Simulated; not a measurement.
# Lu2Ga2O7, LDA with spin-orbit coupling: a self-consistent calculation at fixed positions

Program: an electronic-structure code (development build), plane waves with its own PAW datasets. The cell is a known structure type with other elements put in, at an estimated volume. It was generated, and needn't be a real material.

## Input

Lengths are in Å, energies in eV and positions fractional. Keys for the starting density, mixing and convergence are left out.

```yaml
crystal:
  lattice:
    - [3.398252, 4.440041, 0.0]
    - [3.398252, -4.440041, 0.0]
    - [0.983724, 0.0, -4.632035]
  atoms:
    - { symbol: Lu, position: [0.30718, 0.69282, 0.0] }
    - { symbol: Lu, position: [0.69282, 0.30718, 0.0] }
    - { symbol: Ga, position: [0.2196, 0.2196, 0.5879] }
    - { symbol: Ga, position: [0.7804, 0.7804, 0.4121] }
    - { symbol: O, position: [0.0, 0.0, 0.5] }
    - { symbol: O, position: [0.3832, 0.3832, 0.2844] }
    - { symbol: O, position: [0.6168, 0.6168, 0.7156] }
    - { symbol: O, position: [0.3877, 0.0857, 0.78] }
    - { symbol: O, position: [0.9143, 0.6123, 0.22] }
    - { symbol: O, position: [0.6123, 0.9143, 0.22] }
    - { symbol: O, position: [0.0857, 0.3877, 0.78] }
kpoints:
  mp_grid: { grid: [4, 4, 4], shift: [0.0, 0.0, 0.0] }
magnetization:
  noncollinear: true
  spin_orbit: true
scf:
  occupations: { method: fermi_dirac, width: 0.0171 }
hamiltonian:
  pseudopotentials: { kind: paw_fr }
  xc: lda
basis:
  ecutwfc: 420
```

## Result

- Free energy: -40322.3534 eV per cell, -3665.6685 eV per atom (its zero depends on the PAW datasets)
- Energy extrapolated to zero smearing: -40322.3466 eV per cell
- Valence electrons: 118
- k-points at the start of the run: 24
- Spin: spinor wavefunctions, with every site's spin moment under 0.01 μB

Electrons near each atom are the smooth valence density's integral over a sphere (radii in Å: Lu 1.40, Ga 1.40, O 0.95). The spheres may overlap, only waves up to 11 Å⁻¹ are summed, and the values aren't ionic charges.

| Atom | Electrons |
|---|---|
| Lu 1 | 23.06 |
| Lu 2 | 23.06 |
| Ga 3 | 16.08 |
| Ga 4 | 16.08 |
| O 5 | 5.94 |
| O 6 | 5.81 |
| O 7 | 5.81 |
| O 8 | 5.80 |
| O 9 | 5.80 |
| O 10 | 5.80 |
| O 11 | 5.80 |

Long-wave Fourier components of the smooth valence density, as its integral over the cell times exp(-iG·r), in electrons:

| h k l | d, Å | Re | Im |
|---|---|---|---|
| 0 1 0 | 5.322 | -12.5 | 0.00 |
| 1 0 0 | 5.322 | -12.5 | 0.00 |
| 0 0 1 | 4.632 | 19.5 | 0.00 |
| 1 -1 0 | 4.440 | -0.38 | 0.00 |
| 1 0 1 | 3.823 | -4.85 | 0.00 |
| 0 1 1 | 3.823 | -4.85 | 0.00 |
| 1 1 0 | 3.324 | 5.49 | 0.00 |
| 0 1 -1 | 3.237 | -32.9 | 0.00 |
| 1 0 -1 | 3.237 | -32.9 | 0.00 |
| 1 -1 1 | 3.205 | -50.4 | 0.00 |
| 1 -1 -1 | 3.205 | -50.4 | 0.00 |
| 1 1 1 | 3.013 | 55.8 | 0.00 |
| 1 -2 0 | 2.704 | 28.3 | 0.00 |
| 2 -1 0 | 2.704 | 28.3 | 0.00 |

A later search on this cell and these settings reached a lower state, so the state above isn't the ground state.
